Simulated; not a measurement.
# Pt4Tl2Ag2, a composed functional: a self-consistent calculation at fixed positions

Program: an electronic-structure code (development build), plane waves with its own PAW datasets. The cell is a known structure type with other elements put in, at an estimated volume. It was generated, and needn't be a real material.

## Input

Lengths are in Å, energies in eV and positions fractional. Keys for the starting density, mixing and convergence are left out.

```yaml
crystal:
  lattice:
    - [-3.472277, 3.472277, 3.189166]
    - [3.472277, -3.472277, 3.189166]
    - [3.472277, 3.472277, -3.189166]
  atoms:
    - { symbol: Pt, position: [0.682, 0.182, 0.864] }
    - { symbol: Pt, position: [0.182, 0.318, 0.5] }
    - { symbol: Pt, position: [0.318, 0.818, 0.136] }
    - { symbol: Pt, position: [0.818, 0.682, 0.5] }
    - { symbol: Tl, position: [0.25, 0.25, 0.0] }
    - { symbol: Tl, position: [0.75, 0.75, 0.0] }
    - { symbol: Ag, position: [0.25, 0.75, 0.5] }
    - { symbol: Ag, position: [0.75, 0.25, 0.5] }
kpoints:
  mp_grid: { grid: [4, 4, 4], shift: [0.0, 0.0, 0.0] }
magnetization:
  spin_polarized: false
scf:
  occupations: { method: fermi_dirac }
  lower_state_search: "off"
hamiltonian:
  pseudopotentials: { kind: paw }
  xc: { exchange: r2scan, correlation: pbesol }
basis:
  ecutwfc: 500
```

## Result

- Free energy: -88367.2175 eV per cell, -11045.9022 eV per atom (its zero depends on the PAW datasets)
- Energy extrapolated to zero smearing: -88367.1555 eV per cell
- Valence electrons: 136
- k-points at the start of the run: 13
- Spin: not polarised

Electrons near each atom are the smooth valence density's integral over a sphere (radii in Å: Pt 1.40, Tl 1.40, Ag 1.40). The spheres may overlap, only waves up to 11 Å⁻¹ are summed, and the values aren't ionic charges.

| Atom | Electrons |
|---|---|
| Pt 1 | 17.05 |
| Pt 2 | 17.05 |
| Pt 3 | 17.05 |
| Pt 4 | 17.05 |
| Tl 5 | 11.27 |
| Tl 6 | 11.27 |
| Ag 7 | 18.67 |
| Ag 8 | 18.67 |

Long-wave Fourier components of the smooth valence density, as its integral over the cell times exp(-iG·r), in electrons:

| h k l | d, Å | Re | Im |
|---|---|---|---|
| 0 0 1 | 4.910 | -22.4 | 0.00 |
| 1 -1 0 | 4.910 | -22.4 | 0.00 |
| 1 -1 -1 | 3.472 | 11.3 | 0.00 |
| 1 -1 1 | 3.472 | 11.3 | 0.00 |
| 1 1 -1 | 3.189 | 5.10 | 0.00 |
| 0 1 1 | 2.792 | 28.0 | 0.00 |
| 0 1 -2 | 2.792 | -28.0 | 0.00 |
| 1 0 1 | 2.792 | -28.0 | 0.00 |
| 1 0 -2 | 2.792 | 28.0 | 0.00 |
| 1 -2 0 | 2.792 | -28.0 | 0.00 |
| 1 -2 1 | 2.792 | 28.0 | 0.00 |
| 2 -1 0 | 2.792 | 28.0 | 0.00 |
| 2 -1 -1 | 2.792 | -28.0 | 0.00 |
| 0 2 -1 | 2.675 | 4.25 | 0.00 |

This state isn't known to be the ground state.
